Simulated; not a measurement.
# MgCd, a composed functional: a self-consistent calculation at fixed positions

Program: an electronic-structure code (development build), plane waves with its own PAW datasets. The cell is a known structure type with other elements put in, at an estimated volume. It was generated, and needn't be a real material.

## Input

Lengths are in Å, energies in eV and positions fractional. Keys for the starting density, mixing and convergence are left out.

```yaml
crystal:
  lattice:
    - [3.358177, 0.0, 0.0]
    - [0.0, 3.358177, 0.0]
    - [0.0, 0.0, 3.358177]
  atoms:
    - { symbol: Mg, position: [0.5, 0.5, 0.5] }
    - { symbol: Cd, position: [0.0, 0.0, 0.0] }
kpoints:
  mp_grid: { grid: [5, 5, 5], shift: [0.0, 0.0, 0.0] }
magnetization:
  spin_polarized: false
scf:
  occupations: { method: fermi_dirac }
  lower_state_search: "off"
hamiltonian:
  pseudopotentials: { kind: paw }
  xc: { exchange: { rpw86: 0.59, rpbe: 0.41 }, correlation: lyp }
basis:
  ecutwfc: 420
```

## Result

- Free energy: -10213.8268 eV per cell, -5106.9134 eV per atom (its zero depends on the PAW datasets)
- Energy extrapolated to zero smearing: -10213.8216 eV per cell
- Valence electrons: 30
- k-points at the start of the run: 10
- Spin: not polarised

Electrons near each atom are the smooth valence density's integral over a sphere (radii in Å: Mg 1.40, Cd 1.40). The spheres may overlap, only waves up to 11 Å⁻¹ are summed, and the values aren't ionic charges.

| Atom | Electrons |
|---|---|
| Mg 1 | 9.01 |
| Cd 2 | 18.94 |

Long-wave Fourier components of the smooth valence density, as its integral over the cell times exp(-iG·r), in electrons:

| h k l | d, Å | Re | Im |
|---|---|---|---|
| 0 0 1 | 3.358 | 7.02 | 0.00 |
| 0 1 0 | 3.358 | 7.02 | 0.00 |
| 1 0 0 | 3.358 | 7.02 | 0.00 |
| 0 1 1 | 2.375 | 17.4 | 0.00 |
| 0 1 -1 | 2.375 | 17.4 | 0.00 |
| 1 0 1 | 2.375 | 17.4 | 0.00 |
| 1 0 -1 | 2.375 | 17.4 | 0.00 |
| 1 1 0 | 2.375 | 17.4 | 0.00 |
| 1 -1 0 | 2.375 | 17.4 | 0.00 |
| 1 1 1 | 1.939 | 3.17 | 0.00 |
| 1 1 -1 | 1.939 | 3.17 | 0.00 |
| 1 -1 1 | 1.939 | 3.17 | 0.00 |
| 1 -1 -1 | 1.939 | 3.17 | 0.00 |
| 0 0 2 | 1.679 | 12.2 | 0.00 |

This state isn't known to be the ground state.
